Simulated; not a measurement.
# F6AgSn, BLYP: a self-consistent calculation at fixed positions

Program: an electronic-structure code (development build), plane waves with its own PAW datasets. The cell is a known structure type with other elements put in, then strained and with its atoms displaced. It was generated, and needn't be a real material.

## Input

Lengths are in Å, energies in eV and positions fractional. Keys for the starting density, mixing and convergence are left out.

```yaml
crystal:
  lattice:
    - [2.787092, 4.682718, -0.075652]
    - [-2.640899, 4.598314, -0.040296]
    - [-2.721379, 1.444519, 4.729999]
  atoms:
    - { symbol: F, position: [0.431801, 0.530059, 0.267698] }
    - { symbol: F, position: [0.028968, 0.182809, 0.248425] }
    - { symbol: F, position: [0.842724, 0.763692, 0.25564] }
    - { symbol: F, position: [0.598902, 0.43038, 0.72762] }
    - { symbol: F, position: [0.958393, 0.862754, 0.728454] }
    - { symbol: F, position: [0.182169, 0.232109, 0.72148] }
    - { symbol: Ag, position: [0.507517, 0.007567, 0.521291] }
    - { symbol: Sn, position: [0.006505, 0.00694, 0.00305] }
kpoints:
  mp_grid: { grid: [4, 5, 4], shift: [0.0, 0.0, 0.0] }
magnetization:
  spin_polarized: false
scf:
  occupations: { method: gaussian, width: 0.0192 }
  lower_state_search: "off"
hamiltonian:
  pseudopotentials: { kind: paw }
  xc: blyp
total_charge: 2
basis:
  ecutwfc: 420
```

## Result

- Free energy: -18513.3797 eV per cell, -2314.1725 eV per atom (its zero depends on the PAW datasets)
- Energy extrapolated to zero smearing: -18513.3776 eV per cell
- Valence electrons: 73
- k-points at the start of the run: 42
- Spin: not polarised

Electrons near each atom are the smooth valence density's integral over a sphere (radii in Å: F 0.96, Ag 1.40, Sn 1.40). The spheres may overlap, only waves up to 11 Å⁻¹ are summed, and the values aren't ionic charges.

| Atom | Electrons |
|---|---|
| F 1 | 6.48 |
| F 2 | 6.51 |
| F 3 | 6.50 |
| F 4 | 6.52 |
| F 5 | 6.51 |
| F 6 | 6.50 |
| Ag 7 | 17.22 |
| Sn 8 | 12.25 |

Long-wave Fourier components of the smooth valence density, as its integral over the cell times exp(-iG·r), in electrons:

| h k l | d, Å | Re | Im |
|---|---|---|---|
| 0 0 1 | 4.730 | -8.59 | 1.67 |
| 1 0 0 | 4.471 | 2.51 | 1.37 |
| 1 1 0 | 4.441 | 1.20 | 1.17 |
| 0 1 1 | 4.392 | 1.77 | 4.59 |
| 1 0 -1 | 3.990 | 22.0 | 1.86 |
| 0 1 0 | 3.875 | 19.8 | -3.43 |
| 1 1 1 | 3.838 | 20.4 | -3.69 |
| 1 1 -1 | 2.852 | 20.6 | -1.05 |
| 0 1 2 | 2.812 | 19.8 | -3.45 |
| 1 0 1 | 2.810 | 20.7 | -2.66 |
| 2 1 0 | 2.723 | 3.58 | -0.81 |
| 1 -1 -1 | 2.713 | 6.14 | 2.33 |
| 1 2 1 | 2.651 | 6.05 | -2.63 |
| 1 0 -2 | 2.462 | -8.90 | -1.56 |

This state isn't known to be the ground state.
